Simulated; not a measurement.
# Ge4Co4Ca2, r2SCAN: a self-consistent calculation at fixed positions

Program: an electronic-structure code (development build), plane waves with its own PAW datasets. The cell is a slab in vacuum. It was generated, and needn't be a real material.

## Input

Lengths are in Å, energies in eV and positions fractional. Keys for the starting density, mixing and convergence are left out.

```yaml
crystal:
  lattice:
    - [4.024054, 0.0, 0.0]
    - [-0.017271, -4.091284, 0.0]
    - [0.0, 0.0, 26.326033]
  atoms:
    - { symbol: Ge, position: [0.297053, 0.693626, 0.41815248] }
    - { symbol: Ge, position: [0.841497, 0.209719, 0.61156265] }
    - { symbol: Ge, position: [0.286568, 0.615218, 0.32287432] }
    - { symbol: Ge, position: [0.876183, 0.243638, 0.51559795] }
    - { symbol: Co, position: [0.870355, 0.66467, 0.46688755] }
    - { symbol: Co, position: [0.266123, 0.149865, 0.67712568] }
    - { symbol: Co, position: [0.315862, 0.22306, 0.47007686] }
    - { symbol: Co, position: [0.800367, 0.643811, 0.66791869] }
    - { symbol: Ca, position: [0.879311, 0.223387, 0.37098616] }
    - { symbol: Ca, position: [0.359102, 0.647619, 0.56024176] }
kpoints:
  mp_grid: { grid: [5, 5, 1], shift: [0.5, 0.0, 0.0] }
magnetization:
  spin_polarized: false
scf:
  occupations: { method: fermi_dirac, width: 0.1053 }
  lower_state_search: "off"
hamiltonian:
  pseudopotentials: { kind: paw }
  xc: r2scan
efield:
  axis: 3
  dipole_correction: true
basis:
  ecutwfc: 500
```

## Result

- Free energy: -41376.0336 eV per cell, -4137.6034 eV per atom (its zero depends on the PAW datasets)
- Energy extrapolated to zero smearing: -41375.8096 eV per cell
- Valence electrons: 144
- k-points at the start of the run: 13
- Spin: not polarised

Electrons near each atom are the smooth valence density's integral over a sphere (radii in Å: Ge 1.40, Co 1.39, Ca 1.40). The spheres may overlap, only waves up to 11 Å⁻¹ are summed, and the values aren't ionic charges.

| Atom | Electrons |
|---|---|
| Ge 1 | 13.38 |
| Ge 2 | 13.06 |
| Ge 3 | 12.73 |
| Ge 4 | 13.58 |
| Co 5 | 17.02 |
| Co 6 | 16.07 |
| Co 7 | 16.91 |
| Co 8 | 16.19 |
| Ca 9 | 8.53 |
| Ca 10 | 8.46 |

Long-wave Fourier components of the smooth valence density, as its integral over the cell times exp(-iG·r), in electrons:

| h k l | d, Å | Re | Im |
|---|---|---|---|
| 0 0 1 | 26.326 | -108 | 10.7 |
| 0 0 2 | 13.163 | 33.0 | -5.29 |
| 0 0 3 | 8.775 | 15.0 | -14.9 |
| 0 0 4 | 6.582 | -6.83 | 32.4 |
| 0 0 5 | 5.265 | -27.3 | -32.1 |
| 0 0 6 | 4.388 | 38.7 | 17.1 |
| 0 1 0 | 4.091 | -17.6 | -7.56 |
| 0 1 1 | 4.043 | 26.5 | 17.7 |
| 0 1 -1 | 4.043 | -0.27 | -1.79 |
| 1 0 0 | 4.024 | 16.0 | -8.30 |
| 1 0 1 | 3.978 | -29.2 | 8.10 |
| 1 0 -1 | 3.978 | 2.22 | -1.79 |
| 0 1 2 | 3.907 | -20.3 | -17.9 |
| 0 1 -2 | 3.907 | 12.2 | 1.79 |

This state isn't known to be the ground state.
